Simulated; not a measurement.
# O6Ag7N, PBE: a self-consistent calculation at fixed positions

Program: an electronic-structure code (development build), plane waves with its own PAW datasets. The cell is strained, with displaced atoms. It was generated, and needn't be a real material.

## Input

Lengths are in Å, energies in eV and positions fractional. Keys for the starting density, mixing and convergence are left out.

```yaml
crystal:
  lattice:
    - [0.06098, 4.865281, 5.143568]
    - [5.000926, -0.054329, 5.258877]
    - [4.877759, 4.857423, 0.068838]
  atoms:
    - { symbol: O, position: [0.25211, 0.231226, 0.259317] }
    - { symbol: Ag, position: [0.495728, 0.013126, 0.007051] }
    - { symbol: Ag, position: [0.505774, 0.982283, 0.505586] }
    - { symbol: Ag, position: [0.018403, 0.502709, 0.483187] }
    - { symbol: Ag, position: [0.000724, 0.512703, 0.015601] }
    - { symbol: Ag, position: [0.493139, 0.470735, 0.049826] }
    - { symbol: Ag, position: [0.018677, 0.00246, 0.48441] }
    - { symbol: O, position: [0.767222, 0.726142, 0.749596] }
    - { symbol: Ag, position: [0.479071, 0.495342, 0.500835] }
    - { symbol: O, position: [0.151782, 0.090044, 0.111078] }
    - { symbol: O, position: [0.612612, 0.135997, 0.121268] }
    - { symbol: O, position: [0.130075, 0.117514, 0.616037] }
    - { symbol: O, position: [0.140421, 0.641522, 0.117428] }
    - { symbol: "N", position: [0.018722, 0.954667, 0.026583] }
kpoints:
  mp_grid: { grid: [3, 3, 3], shift: [0.0, 0.5, 0.0] }
magnetization:
  spin_polarized: false
scf:
  occupations: { method: cold, width: 0.0345 }
  lower_state_search: "off"
hamiltonian:
  pseudopotentials: { kind: paw }
  xc: pbe
basis:
  ecutwfc: 420
```

## Result

- Free energy: -56895.6485 eV per cell, -4063.9749 eV per atom (its zero depends on the PAW datasets)
- Energy extrapolated to zero smearing: -56895.6474 eV per cell
- Valence electrons: 174
- k-points at the start of the run: 14
- Spin: not polarised

Electrons near each atom are the smooth valence density's integral over a sphere (radii in Å: O 0.95, Ag 1.40, N 1.02). The spheres may overlap, only waves up to 11 Å⁻¹ are summed, and the values aren't ionic charges.

| Atom | Electrons |
|---|---|
| O 1 | 5.40 |
| Ag 2 | 18.12 |
| Ag 3 | 17.94 |
| Ag 4 | 17.95 |
| Ag 5 | 17.86 |
| Ag 6 | 18.15 |
| Ag 7 | 18.01 |
| O 8 | 5.36 |
| Ag 9 | 17.74 |
| O 10 | 5.45 |
| O 11 | 5.51 |
| O 12 | 5.43 |
| O 13 | 5.52 |
| N 14 | 4.11 |

Long-wave Fourier components of the smooth valence density, as its integral over the cell times exp(-iG·r), in electrons:

| h k l | d, Å | Re | Im |
|---|---|---|---|
| 0 1 0 | 5.865 | -3.49 | -7.02 |
| 1 1 1 | 5.779 | -3.21 | 8.39 |
| 1 0 0 | 5.692 | -5.44 | -16.4 |
| 0 0 1 | 5.677 | -5.16 | -18.2 |
| 1 1 0 | 5.164 | -22.1 | 7.09 |
| 0 1 1 | 4.906 | -21.2 | 1.69 |
| 1 0 1 | 4.888 | -23.7 | 4.12 |
| 1 2 1 | 3.623 | -1.10 | 6.25 |
| 0 1 -1 | 3.566 | 0.54 | -5.23 |
| 2 1 1 | 3.534 | -1.37 | 4.35 |
| 1 0 -1 | 3.494 | 0.46 | 1.48 |
| 1 -1 0 | 3.485 | -1.49 | -7.15 |
| 1 1 2 | 3.441 | -1.29 | -0.04 |
| 1 2 0 | 3.127 | -14.7 | -19.4 |

This state isn't known to be the ground state.
